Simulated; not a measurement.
# CuCoP2O7, a composed functional: a self-consistent calculation at fixed positions

Program: an electronic-structure code (development build), plane waves with its own PAW datasets. The cell is strained, with displaced atoms. It was generated, and needn't be a real material.

## Input

Lengths are in Å, energies in eV and positions fractional. Keys for the starting density, mixing and convergence are left out.

```yaml
crystal:
  lattice:
    - [1.735752, -4.192958, 0.011469]
    - [2.659328, 2.088525, 4.147272]
    - [-2.710711, -2.141497, 4.221468]
  atoms:
    - { symbol: Cu, position: [0.735204, 0.906754, 0.531795] }
    - { symbol: Co, position: [0.728664, 0.289899, 0.910537] }
    - { symbol: P, position: [0.306528, 0.406714, 0.4285] }
    - { symbol: P, position: [0.121011, 0.822307, 0.021451] }
    - { symbol: O, position: [0.013939, 0.258789, 0.598995] }
    - { symbol: O, position: [0.472792, 0.260261, 0.244387] }
    - { symbol: O, position: [0.502601, 0.544029, 0.593951] }
    - { symbol: O, position: [0.227205, 0.519005, 0.160314] }
    - { symbol: O, position: [0.437589, 0.001276, 0.840581] }
    - { symbol: O, position: [0.943884, 0.658014, 0.884603] }
    - { symbol: O, position: [0.955083, 0.969809, 0.138338] }
kpoints:
  mp_grid: { grid: [4, 4, 4], shift: [0.0, 0.5, 0.5] }
magnetization:
  spin_polarized: false
scf:
  occupations: { method: gaussian, width: 0.02 }
  lower_state_search: "off"
hamiltonian:
  pseudopotentials: { kind: paw }
  xc:
    exchange: { pbe: { weight: 1.0, kappa: 0.637, mu: 0.1867 } }
    correlation: { pbe: { weight: 1.0, beta: 0.0333 } }
basis:
  ecutwfc: 420
```

## Result

- Free energy: -17206.9735 eV per cell, -1564.2703 eV per atom (its zero depends on the PAW datasets)
- Energy extrapolated to zero smearing: -17206.9728 eV per cell
- Valence electrons: 88
- k-points at the start of the run: 32
- Spin: not polarised

Electrons near each atom are the smooth valence density's integral over a sphere (radii in Å: Cu 1.40, Co 1.39, P 1.39, O 0.95). The spheres may overlap, only waves up to 11 Å⁻¹ are summed, and the values aren't ionic charges.

| Atom | Electrons |
|---|---|
| Cu 1 | 18.32 |
| Co 2 | 16.58 |
| P 3 | 9.50 |
| P 4 | 9.68 |
| O 5 | 5.95 |
| O 6 | 5.84 |
| O 7 | 5.80 |
| O 8 | 5.86 |
| O 9 | 5.79 |
| O 10 | 5.93 |
| O 11 | 6.07 |

Long-wave Fourier components of the smooth valence density, as its integral over the cell times exp(-iG·r), in electrons:

| h k l | d, Å | Re | Im |
|---|---|---|---|
| 0 0 1 | 5.219 | 1.02 | 9.77 |
| 0 1 0 | 5.125 | 5.72 | -7.17 |
| 1 0 0 | 4.368 | -1.73 | 21.0 |
| 0 1 1 | 4.184 | -6.97 | -7.79 |
| 1 0 1 | 3.774 | -7.96 | -5.92 |
| 1 -1 0 | 3.736 | 0.12 | 7.74 |
| 0 1 -1 | 3.289 | -8.38 | -11.3 |
| 1 -1 1 | 3.056 | -21.7 | -35.9 |
| 1 0 -1 | 3.042 | 18.7 | -3.51 |
| 1 1 0 | 3.025 | 3.56 | 18.1 |
| 1 1 1 | 3.022 | 27.6 | -5.07 |
| 1 -1 -1 | 3.020 | -23.2 | -14.8 |
| 0 0 2 | 2.610 | 14.4 | -2.10 |
| 0 1 2 | 2.585 | 15.4 | 3.02 |

This state isn't known to be the ground state.
